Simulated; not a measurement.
# Cr4O4Br4, r2SCAN +U: a self-consistent calculation at fixed positions

Program: an electronic-structure code (development build), plane waves with its own PAW datasets. The cell matches entry 1534386 of the Crystallography Open Database, at 0.975 times its volume per atom.

## Input

Lengths are in Å, energies in eV and positions fractional. Keys for the starting density, mixing and convergence are left out.

```yaml
crystal:
  lattice:
    - [3.8299061, 3.20431181, 0.0]
    - [0.0, 3.20431181, 8.28838079]
    - [3.8299061, 0.0, 8.28838079]
  atoms:
    - { symbol: Cr, position: [0.199, 0.051, 0.051] }
    - { symbol: Cr, position: [0.699, 0.551, 0.551] }
    - { symbol: Cr, position: [0.301, 0.449, 0.449] }
    - { symbol: Cr, position: [0.801, 0.949, 0.949] }
    - { symbol: O, position: [0.0175, 0.7325, 0.2325] }
    - { symbol: O, position: [0.5175, 0.2325, 0.7325] }
    - { symbol: O, position: [0.4825, 0.7675, 0.2675] }
    - { symbol: O, position: [0.9825, 0.2675, 0.7675] }
    - { symbol: Br, position: [0.34, 0.41, 0.91] }
    - { symbol: Br, position: [0.84, 0.91, 0.41] }
    - { symbol: Br, position: [0.16, 0.09, 0.59] }
    - { symbol: Br, position: [0.66, 0.59, 0.09] }
kpoints:
  mp_grid: { grid: [4, 4, 4], shift: [0.5, 0.5, 0.0] }
magnetization:
  spin_polarized: true
scf:
  occupations: { method: gaussian, width: 0.046 }
hamiltonian:
  pseudopotentials: { kind: paw }
  xc: r2scan
  hubbard:
    projectors: all-electron-ortho-atomic
    sites: [{ species: Cr, l: d, u_eff: 5.84 }]
basis:
  ecutwfc: 500
```

## Result

- Free energy: -26974.4963 eV per cell, -2247.8747 eV per atom (its zero depends on the PAW datasets)
- Energy extrapolated to zero smearing: -26974.4963 eV per cell
- Valence electrons: 108
- k-points at the start of the run: 15
- Spin: collinear
- Total spin moment of the cell: about 12.0 μB

Electrons near each atom are the smooth valence density's integral over a sphere (radii in Å: Cr 1.40, O 0.95, Br 1.40). The spheres may overlap, only waves up to 11 Å⁻¹ are summed, and the values aren't ionic charges. The spin moments are the program's own, from other spheres that don't overlap.

| Atom | Electrons | Spin moment, μB |
|---|---|---|
| Cr 1 | 13.86 | 2.54 |
| Cr 2 | 13.86 | 2.54 |
| Cr 3 | 13.86 | 2.54 |
| Cr 4 | 13.86 | 2.54 |
| O 5 | 5.87 | -0.07 |
| O 6 | 5.87 | -0.07 |
| O 7 | 5.87 | -0.07 |
| O 8 | 5.87 | -0.07 |
| Br 9 | 6.26 | -0.06 |
| Br 10 | 6.26 | -0.06 |
| Br 11 | 6.26 | -0.06 |
| Br 12 | 6.26 | -0.06 |

Long-wave Fourier components of the smooth valence density, as its integral over the cell times exp(-iG·r), in electrons:

| h k l | d, Å | Re | Im |
|---|---|---|---|
| 0 1 1 | 8.288 | 53.7 | 0.00 |
| 0 2 2 | 4.144 | 19.8 | 0.00 |
| 1 1 2 | 3.477 | -32.8 | 0.00 |
| 1 -1 0 | 3.477 | 32.8 | 0.00 |
| 1 0 -1 | 2.989 | 15.5 | 0.00 |
| 1 2 1 | 2.989 | -15.5 | 0.00 |
| 1 2 3 | 2.813 | -19.1 | 0.00 |
| 1 -2 -1 | 2.813 | 19.1 | 0.00 |
| 0 3 3 | 2.763 | 11.0 | 0.00 |
| 1 3 2 | 2.535 | -44.4 | 0.00 |
| 1 -1 -2 | 2.535 | 44.4 | 0.00 |
| 0 1 -1 | 2.458 | 9.28 | 0.00 |
| 2 1 1 | 2.458 | -9.28 | 0.00 |
| 0 0 2 | 2.356 | 12.8 | 0.00 |

This state isn't known to be the ground state.
